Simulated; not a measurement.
# Ti2S2Cl2, HSE06: a self-consistent calculation at fixed positions

Program: an electronic-structure code (development build), plane waves with its own PAW datasets. The cell is a known structure type with other elements put in, at an estimated volume. It was generated, and needn't be a real material.

## Input

Lengths are in Å, energies in eV and positions fractional. Keys for the starting density, mixing and convergence are left out.

```yaml
crystal:
  lattice:
    - [3.957681, 0.0, 0.0]
    - [0.0, 3.64416, 0.0]
    - [0.0, 0.0, 8.913405]
  atoms:
    - { symbol: Ti, position: [0.25, 0.75, 0.1108], spin: 1.0 }
    - { symbol: Ti, position: [0.75, 0.25, 0.8892], spin: 1.0 }
    - { symbol: S, position: [0.25, 0.25, 0.945] }
    - { symbol: S, position: [0.75, 0.75, 0.055] }
    - { symbol: Cl, position: [0.25, 0.25, 0.328] }
    - { symbol: Cl, position: [0.75, 0.75, 0.672] }
kpoints:
  mp_grid: { grid: [5, 5, 2], shift: [0, 0, 0] }
magnetization:
  spin_polarized: true
scf:
  occupations: { method: fermi_dirac, width: 0.021 }
hamiltonian:
  pseudopotentials: { kind: paw }
  xc: hse06
basis:
  ecutwfc: 420
```

## Result

- Free energy: -8967.5515 eV per cell, -1494.5919 eV per atom (its zero depends on the PAW datasets)
- Energy extrapolated to zero smearing: -8967.5506 eV per cell
- Valence electrons: 50
- k-points at the start of the run: 18
- Spin: collinear
- Total spin moment of the cell: about 1.9 μB

Electrons near each atom are the smooth valence density's integral over a sphere (radii in Å: Ti 1.40, S 1.32, Cl 1.28). The spheres may overlap, only waves up to 11 Å⁻¹ are summed, and the values aren't ionic charges. The spin moments are the program's own, from other spheres that don't overlap.

| Atom | Electrons | Spin moment, μB |
|---|---|---|
| Ti 1 | 11.75 | 0.64 |
| Ti 2 | 11.75 | 0.64 |
| S 3 | 6.15 | -0.01 |
| S 4 | 6.15 | -0.01 |
| Cl 5 | 6.17 | 0.00 |
| Cl 6 | 6.17 | 0.00 |

Long-wave Fourier components of the smooth valence density, as its integral over the cell times exp(-iG·r), in electrons:

| h k l | d, Å | Re | Im |
|---|---|---|---|
| 0 0 1 | 8.913 | 21.1 | 0.00 |
| 0 0 2 | 4.457 | 4.04 | 0.00 |
| 1 0 1 | 3.617 | -15.9 | 0.00 |
| 1 0 -1 | 3.617 | 15.9 | 0.00 |
| 0 1 1 | 3.373 | 4.94 | 0.00 |
| 0 1 -1 | 3.373 | -4.94 | 0.00 |
| 0 0 3 | 2.971 | 2.67 | 0.00 |
| 1 0 2 | 2.959 | -5.26 | 0.00 |
| 1 0 -2 | 2.959 | 5.26 | 0.00 |
| 0 1 2 | 2.821 | 22.0 | 0.00 |
| 0 1 -2 | 2.821 | -22.0 | 0.00 |
| 1 1 0 | 2.681 | 3.07 | 0.00 |
| 1 -1 0 | 2.681 | -3.07 | 0.00 |
| 1 1 1 | 2.567 | 8.52 | 0.05 |

This state isn't known to be the ground state. A hybrid can settle in a wrong state on a partly filled d or f shell, so these values are doubtful.
